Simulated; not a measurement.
# Li4Co2Sn2S8, a composed functional: a self-consistent calculation at fixed positions

Program: an electronic-structure code (development build), plane waves with its own PAW datasets. The cell is a slab in vacuum. It was generated, and needn't be a real material.

## Input

Lengths are in Å, energies in eV and positions fractional. Keys for the starting density, mixing and convergence are left out.

```yaml
crystal:
  lattice:
    - [7.86042, 0.0, 0.0]
    - [-0.058539, 6.139088, 0.0]
    - [0.0, 0.0, 21.74348276]
  atoms:
    - { symbol: Li, position: [0.449794, 0.300135, 0.55391462] }
    - { symbol: Li, position: [0.944637, 0.796965, 0.4504907] }
    - { symbol: Li, position: [0.203363, 0.310936, 0.39749199] }
    - { symbol: Li, position: [0.706667, 0.818404, 0.60403357] }
    - { symbol: Co, position: [0.218201, 0.800428, 0.60298627], spin: 3.0 }
    - { symbol: Co, position: [0.710385, 0.31523, 0.39836346], spin: 3.0 }
    - { symbol: Sn, position: [0.951933, 0.297435, 0.55295875] }
    - { symbol: Sn, position: [0.455993, 0.797901, 0.44544408] }
    - { symbol: S, position: [0.202608, 0.432663, 0.60209114] }
    - { symbol: S, position: [0.702474, 0.936525, 0.39738393] }
    - { symbol: S, position: [0.961869, 0.932944, 0.55878221] }
    - { symbol: S, position: [0.455705, 0.425992, 0.4448111] }
    - { symbol: S, position: [0.953244, 0.404952, 0.44741401] }
    - { symbol: S, position: [0.447053, 0.934502, 0.55078742] }
    - { symbol: S, position: [0.706909, 0.423837, 0.60907827] }
    - { symbol: S, position: [0.216831, 0.930794, 0.39092174] }
kpoints:
  mp_grid: { grid: [3, 3, 1], shift: [0.5, 0.5, 0.0] }
magnetization:
  spin_polarized: true
scf:
  occupations: { method: fermi_dirac }
hamiltonian:
  pseudopotentials: { kind: paw }
  xc: { exchange: slater, correlation: lyp }
efield:
  axis: 3
  dipole_correction: true
  amplitude: 0.119
basis:
  ecutwfc: 420
```

## Result

- Free energy: -29338.4276 eV per cell, -1833.6517 eV per atom (its zero depends on the PAW datasets)
- Energy extrapolated to zero smearing: -29338.2634 eV per cell
- Valence electrons: 122
- k-points at the start of the run: 5
- Spin: collinear
- Total spin moment of the cell: about 6.0 μB

Electrons near each atom are the smooth valence density's integral over a sphere (radii in Å: Li 1.40, Co 1.39, Sn 1.40, S 1.32). The spheres may overlap, only waves up to 11 Å⁻¹ are summed, and the values aren't ionic charges. The spin moments are the program's own, from other spheres that don't overlap.

| Atom | Electrons | Spin moment, μB |
|---|---|---|
| Li 1 | 3.04 | 0.01 |
| Li 2 | 2.82 | 0.01 |
| Li 3 | 2.90 | 0.01 |
| Li 4 | 2.76 | 0.01 |
| Co 5 | 16.30 | 2.16 |
| Co 6 | 16.30 | 2.13 |
| Sn 7 | 12.56 | 0.00 |
| Sn 8 | 12.54 | 0.00 |
| S 9 | 5.30 | 0.13 |
| S 10 | 5.30 | 0.13 |
| S 11 | 5.42 | 0.08 |
| S 12 | 5.39 | 0.09 |
| S 13 | 5.38 | 0.11 |
| S 14 | 5.34 | 0.12 |
| S 15 | 5.21 | 0.04 |
| S 16 | 5.24 | 0.04 |

Long-wave Fourier components of the smooth valence density, as its integral over the cell times exp(-iG·r), in electrons:

| h k l | d, Å | Re | Im |
|---|---|---|---|
| 0 0 1 | 21.744 | -104 | 0.08 |
| 0 0 2 | 10.872 | 58.9 | -0.04 |
| 1 0 0 | 7.860 | -1.06 | -0.26 |
| 1 0 1 | 7.392 | 14.1 | 10.5 |
| 1 0 -1 | 7.392 | -12.4 | -10.2 |
| 0 0 3 | 7.248 | -5.42 | -0.15 |
| 1 0 2 | 6.370 | -21.2 | -17.7 |
| 1 0 -2 | 6.370 | 20.6 | 18.0 |
| 0 1 0 | 6.139 | -0.55 | -0.85 |
| 0 1 1 | 5.908 | -8.25 | 0.41 |
| 0 1 -1 | 5.908 | 9.12 | 1.42 |
| 0 0 4 | 5.436 | -36.1 | 0.44 |
| 0 1 2 | 5.346 | 12.4 | -1.78 |
| 0 1 -2 | 5.346 | -12.7 | -0.32 |

This state isn't known to be the ground state.
